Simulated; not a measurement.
# Bi4Cl8Cu4S4, r2SCAN: a self-consistent calculation at fixed positions

Program: an electronic-structure code (development build), plane waves with its own PAW datasets. The cell is disordered. It was generated, and needn't be a real material.

## Input

Lengths are in Å, energies in eV and positions fractional. Keys for the starting density, mixing and convergence are left out.

```yaml
crystal:
  lattice:
    - [8.978414, 1.24116, -0.844082]
    - [0.695412, 6.033607, -2.404985]
    - [0.804074, 5.720001, 6.412633]
  atoms:
    - { symbol: Bi, position: [0.622983, 0.301326, 0.246534] }
    - { symbol: Bi, position: [0.787847, 0.491161, 0.537263] }
    - { symbol: Bi, position: [0.32644, 0.316144, 0.953658] }
    - { symbol: Bi, position: [0.526147, 0.205808, 0.641516] }
    - { symbol: Cl, position: [0.285928, 0.420425, 0.2655] }
    - { symbol: Cl, position: [0.08244, 0.705427, 0.964664] }
    - { symbol: Cl, position: [0.230986, 0.549844, 0.584251] }
    - { symbol: Cl, position: [0.424936, 0.725315, 0.264807] }
    - { symbol: Cl, position: [0.878602, 0.909012, 0.339548] }
    - { symbol: Cl, position: [0.528178, 0.8232, 0.957428] }
    - { symbol: Cl, position: [0.283282, 0.955827, 0.767079] }
    - { symbol: Cl, position: [0.047006, 0.283506, 0.800668] }
    - { symbol: Cu, position: [0.932478, 0.784044, 0.675873], spin: 1.0 }
    - { symbol: Cu, position: [0.127465, 0.093577, 0.458072], spin: 1.0 }
    - { symbol: Cu, position: [0.134414, 0.970546, 0.137601], spin: 1.0 }
    - { symbol: Cu, position: [0.803648, 0.68297, 0.145862], spin: 1.0 }
    - { symbol: S, position: [0.661846, 0.134735, 0.960026] }
    - { symbol: S, position: [0.51913, 0.614121, 0.747221] }
    - { symbol: S, position: [0.780226, 0.478726, 0.911053] }
    - { symbol: S, position: [0.474452, 0.935755, 0.452455] }
kpoints:
  mp_grid: { grid: [2, 3, 3], shift: [0.0, 0.0, 0.0] }
magnetization:
  spin_polarized: true
scf:
  occupations: { method: fermi_dirac, width: 0.0174 }
hamiltonian:
  pseudopotentials: { kind: paw }
  xc: r2scan
basis:
  ecutwfc: 500
```

## Result

- Free energy: -88454.2725 eV per cell, -4422.7136 eV per atom (its zero depends on the PAW datasets)
- Energy extrapolated to zero smearing: -88454.2690 eV per cell
- Valence electrons: 216
- k-points at the start of the run: 10
- Spin: collinear, with every site's spin moment under 0.01 μB

Electrons near each atom are the smooth valence density's integral over a sphere (radii in Å: Bi 1.40, Cl 1.28, Cu 1.40, S 1.32). The spheres may overlap, only waves up to 11 Å⁻¹ are summed, and the values aren't ionic charges.

| Atom | Electrons |
|---|---|
| Bi 1 | 12.55 |
| Bi 2 | 12.65 |
| Bi 3 | 12.51 |
| Bi 4 | 12.63 |
| Cl 5 | 6.16 |
| Cl 6 | 6.15 |
| Cl 7 | 6.17 |
| Cl 8 | 6.20 |
| Cl 9 | 6.15 |
| Cl 10 | 6.22 |
| Cl 11 | 6.19 |
| Cl 12 | 6.14 |
| Cu 13 | 17.89 |
| Cu 14 | 17.85 |
| Cu 15 | 17.88 |
| Cu 16 | 17.96 |
| S 17 | 5.09 |
| S 18 | 5.05 |
| S 19 | 5.01 |
| S 20 | 5.06 |

Long-wave Fourier components of the smooth valence density, as its integral over the cell times exp(-iG·r), in electrons:

| h k l | d, Å | Re | Im |
|---|---|---|---|
| 1 0 0 | 8.775 | 11.0 | -0.91 |
| 0 0 1 | 8.087 | -1.89 | -4.18 |
| 1 0 1 | 6.017 | -4.56 | -3.59 |
| 0 1 0 | 5.941 | 8.48 | 6.93 |
| 1 0 -1 | 5.879 | -8.98 | -2.67 |
| 0 1 1 | 5.794 | -2.23 | 1.75 |
| 1 1 0 | 5.588 | -4.37 | -1.19 |
| 1 1 1 | 5.519 | -22.1 | -7.84 |
| 1 -1 0 | 4.445 | 36.4 | -56.4 |
| 2 0 0 | 4.388 | -6.98 | -9.30 |
| 1 -1 -1 | 4.355 | 3.65 | 17.1 |
| 0 1 -1 | 4.171 | -7.06 | 17.5 |
| 0 0 2 | 4.044 | -2.04 | -28.3 |
| 2 1 0 | 4.026 | -10.7 | -27.3 |

This state isn't known to be the ground state.
